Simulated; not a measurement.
# SnSe4Cu2Zn, PBE: a self-consistent calculation at fixed positions

Program: an electronic-structure code (development build), plane waves with its own PAW datasets. The cell matches entry 1531983 of the Crystallography Open Database, at 0.996 times its volume per atom.

## Input

Lengths are in Å, energies in eV and positions fractional. Keys for the starting density, mixing and convergence are left out.

```yaml
crystal:
  lattice:
    - [0.0, 5.680571, 0.0]
    - [5.680571, 0.0, 0.0]
    - [2.840285, 2.840285, -5.661296]
  atoms:
    - { symbol: Sn, position: [0.5, 0.5, 0.0] }
    - { symbol: Se, position: [0.6301, 0.6301, 0.2572] }
    - { symbol: Se, position: [0.3699, 0.8873, 0.7428] }
    - { symbol: Se, position: [0.1127, 0.1127, 0.2572] }
    - { symbol: Se, position: [0.8873, 0.3699, 0.7428] }
    - { symbol: Cu, position: [0.75, 0.25, 0.5] }
    - { symbol: Cu, position: [0.25, 0.75, 0.5] }
    - { symbol: Zn, position: [0.0, 0.0, 0.0] }
kpoints:
  mp_grid: { grid: [4, 4, 3], shift: [0.5, 0.5, 0.5] }
magnetization:
  spin_polarized: false
scf:
  occupations: { method: fermi_dirac }
  lower_state_search: "off"
hamiltonian:
  pseudopotentials: { kind: paw }
  xc: pbe
basis:
  ecutwfc: 420
```

## Result

- Free energy: -44472.8119 eV per cell, -5559.1015 eV per atom (its zero depends on the PAW datasets)
- Energy extrapolated to zero smearing: -44472.8061 eV per cell
- Valence electrons: 128
- k-points at the start of the run: 16
- Spin: not polarised

Electrons near each atom are the smooth valence density's integral over a sphere (radii in Å: Sn 1.40, Se 1.40, Cu 1.40, Zn 1.40). The spheres may overlap, only waves up to 11 Å⁻¹ are summed, and the values aren't ionic charges.

| Atom | Electrons |
|---|---|
| Sn 1 | 12.25 |
| Se 2 | 15.13 |
| Se 3 | 15.13 |
| Se 4 | 15.13 |
| Se 5 | 15.13 |
| Cu 6 | 18.52 |
| Cu 7 | 18.52 |
| Zn 8 | 11.35 |

Long-wave Fourier components of the smooth valence density, as its integral over the cell times exp(-iG·r), in electrons:

| h k l | d, Å | Re | Im |
|---|---|---|---|
| 0 0 1 | 5.661 | -15.3 | 0.00 |
| 0 1 0 | 5.077 | 1.30 | 0.00 |
| 1 0 0 | 5.077 | 1.30 | 0.00 |
| 0 1 1 | 5.077 | 1.30 | 0.00 |
| 1 0 1 | 5.077 | 1.30 | 0.00 |
| 1 1 1 | 4.017 | -12.9 | 0.00 |
| 1 -1 0 | 4.017 | -12.9 | 0.00 |
| 1 1 0 | 3.276 | 47.7 | -45.8 |
| 1 -1 -1 | 3.276 | 47.7 | 45.8 |
| 1 1 2 | 3.276 | 47.7 | 45.8 |
| 1 -1 1 | 3.276 | 47.7 | -45.8 |
| 1 0 -1 | 3.144 | -1.57 | 0.00 |
| 0 1 -1 | 3.144 | -1.57 | 0.00 |
| 0 1 2 | 3.144 | -1.57 | 0.00 |

This state isn't known to be the ground state.
